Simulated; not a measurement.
# O5Ti2B2, PBE: a self-consistent calculation at fixed positions

Program: an electronic-structure code (development build), plane waves with its own PAW datasets. The cell is a crystal's, with a point defect. It was generated, and needn't be a real material.

## Input

Lengths are in Å, energies in eV and positions fractional. Keys for the starting density, mixing and convergence are left out.

```yaml
crystal:
  lattice:
    - [2.31013, 3.880476, -0.145109]
    - [-2.445282, 3.958506, 0.000859]
    - [-0.110628, -2.701814, 5.088737]
  atoms:
    - { symbol: O, position: [0.953849, 0.258946, 0.759491] }
    - { symbol: O, position: [0.535524, 0.953346, 0.71484] }
    - { symbol: O, position: [0.255924, 0.519982, 0.735412] }
    - { symbol: O, position: [0.465967, 0.063201, 0.233859] }
    - { symbol: O, position: [0.753926, 0.419202, 0.268122] }
    - { symbol: Ti, position: [0.031069, 0.9685, 0.004912] }
    - { symbol: Ti, position: [0.52966, 0.507815, 0.500437] }
    - { symbol: B, position: [0.252564, 0.216433, 0.719019] }
    - { symbol: B, position: [0.744029, 0.753268, 0.24145] }
kpoints:
  mp_grid: { grid: [5, 5, 4], shift: [0.0, 0.5, 0.0] }
magnetization:
  spin_polarized: false
scf:
  occupations: { method: fermi_dirac }
  lower_state_search: "off"
hamiltonian:
  pseudopotentials: { kind: paw }
  xc: pbe
basis:
  ecutwfc: 420
```

## Result

- Free energy: -8153.6972 eV per cell, -905.9664 eV per atom (its zero depends on the PAW datasets)
- Energy extrapolated to zero smearing: -8153.5465 eV per cell
- Valence electrons: 60
- k-points at the start of the run: 51
- Spin: not polarised

Electrons near each atom are the smooth valence density's integral over a sphere (radii in Å: O 0.95, Ti 1.40, B 1.15). The spheres may overlap, only waves up to 11 Å⁻¹ are summed, and the values aren't ionic charges.

| Atom | Electrons |
|---|---|
| O 1 | 5.90 |
| O 2 | 5.99 |
| O 3 | 5.87 |
| O 4 | 5.87 |
| O 5 | 5.77 |
| Ti 6 | 10.98 |
| Ti 7 | 11.55 |
| B 8 | 5.64 |
| B 9 | 3.46 |

Long-wave Fourier components of the smooth valence density, as its integral over the cell times exp(-iG·r), in electrons:

| h k l | d, Å | Re | Im |
|---|---|---|---|
| 0 0 1 | 5.031 | -1.71 | 5.01 |
| 0 1 0 | 4.014 | -0.03 | -5.15 |
| 1 1 -1 | 3.825 | 3.54 | 2.46 |
| 1 0 0 | 3.797 | -4.93 | 1.40 |
| 1 0 -1 | 3.642 | 7.69 | -7.21 |
| 0 1 -1 | 3.568 | 14.6 | 1.76 |
| 1 1 0 | 3.424 | 7.38 | -5.55 |
| 0 1 1 | 2.833 | 15.0 | 0.03 |
| 1 1 -2 | 2.769 | 17.6 | -1.54 |
| 1 0 1 | 2.650 | 20.6 | 0.82 |
| 0 0 2 | 2.515 | -8.38 | -2.74 |
| 1 0 -2 | 2.497 | 5.28 | -3.64 |
| 0 1 -2 | 2.397 | -0.90 | 9.59 |
| 1 -1 0 | 2.373 | 2.88 | 0.39 |

This state isn't known to be the ground state.
